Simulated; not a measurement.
# FeP2, a composed functional: a self-consistent calculation at fixed positions

Program: an electronic-structure code (development build), plane waves with its own PAW datasets. The cell is a known structure type with other elements put in, at an estimated volume. It was generated, and needn't be a real material.

## Input

Lengths are in Å, energies in eV and positions fractional. Keys for the starting density, mixing and convergence are left out.

```yaml
crystal:
  lattice:
    - [0.0, 2.79875, 2.79875]
    - [2.79875, 0.0, 2.79875]
    - [2.79875, 2.79875, 0.0]
  atoms:
    - { symbol: Fe, position: [0.0, 0.0, 0.0] }
    - { symbol: P, position: [0.25, 0.25, 0.25] }
    - { symbol: P, position: [0.75, 0.75, 0.75] }
kpoints:
  mp_grid: { grid: [6, 6, 6], shift: [0.0, 0.0, 0.0] }
magnetization:
  spin_polarized: false
scf:
  occupations: { method: fermi_dirac }
  lower_state_search: "off"
hamiltonian:
  pseudopotentials: { kind: paw }
  xc:
    exchange: { pbe: { weight: 1.0, kappa: 0.584, mu: 0.1326 } }
    correlation: pbesol
basis:
  ecutwfc: 420
```

## Result

- Free energy: -5933.5677 eV per cell, -1977.8559 eV per atom (its zero depends on the PAW datasets)
- Energy extrapolated to zero smearing: -5933.5317 eV per cell
- Valence electrons: 26
- k-points at the start of the run: 16
- Spin: not polarised

Electrons near each atom are the smooth valence density's integral over a sphere (radii in Å: Fe 1.40, P 1.39). The spheres may overlap, only waves up to 11 Å⁻¹ are summed, and the values aren't ionic charges.

| Atom | Electrons |
|---|---|
| Fe 1 | 16.22 |
| P 2 | 4.53 |
| P 3 | 4.53 |

Long-wave Fourier components of the smooth valence density, as its integral over the cell times exp(-iG·r), in electrons:

| h k l | d, Å | Re | Im |
|---|---|---|---|
| 0 0 1 | 3.232 | 12.0 | 0.00 |
| 0 1 0 | 3.232 | 12.0 | 0.00 |
| 1 0 0 | 3.232 | 12.0 | 0.00 |
| 1 1 1 | 3.232 | 12.0 | 0.00 |
| 0 1 1 | 2.799 | 8.12 | 0.00 |
| 1 0 1 | 2.799 | 8.12 | 0.00 |
| 1 1 0 | 2.799 | 8.12 | 0.00 |
| 0 1 -1 | 1.979 | 8.78 | 0.00 |
| 1 0 -1 | 1.979 | 8.78 | 0.00 |
| 1 1 2 | 1.979 | 8.78 | 0.00 |
| 1 2 1 | 1.979 | 8.78 | 0.00 |
| 1 -1 0 | 1.979 | 8.78 | 0.00 |
| 2 1 1 | 1.979 | 8.78 | 0.00 |
| 1 1 -1 | 1.688 | 6.82 | 0.00 |

This state isn't known to be the ground state.
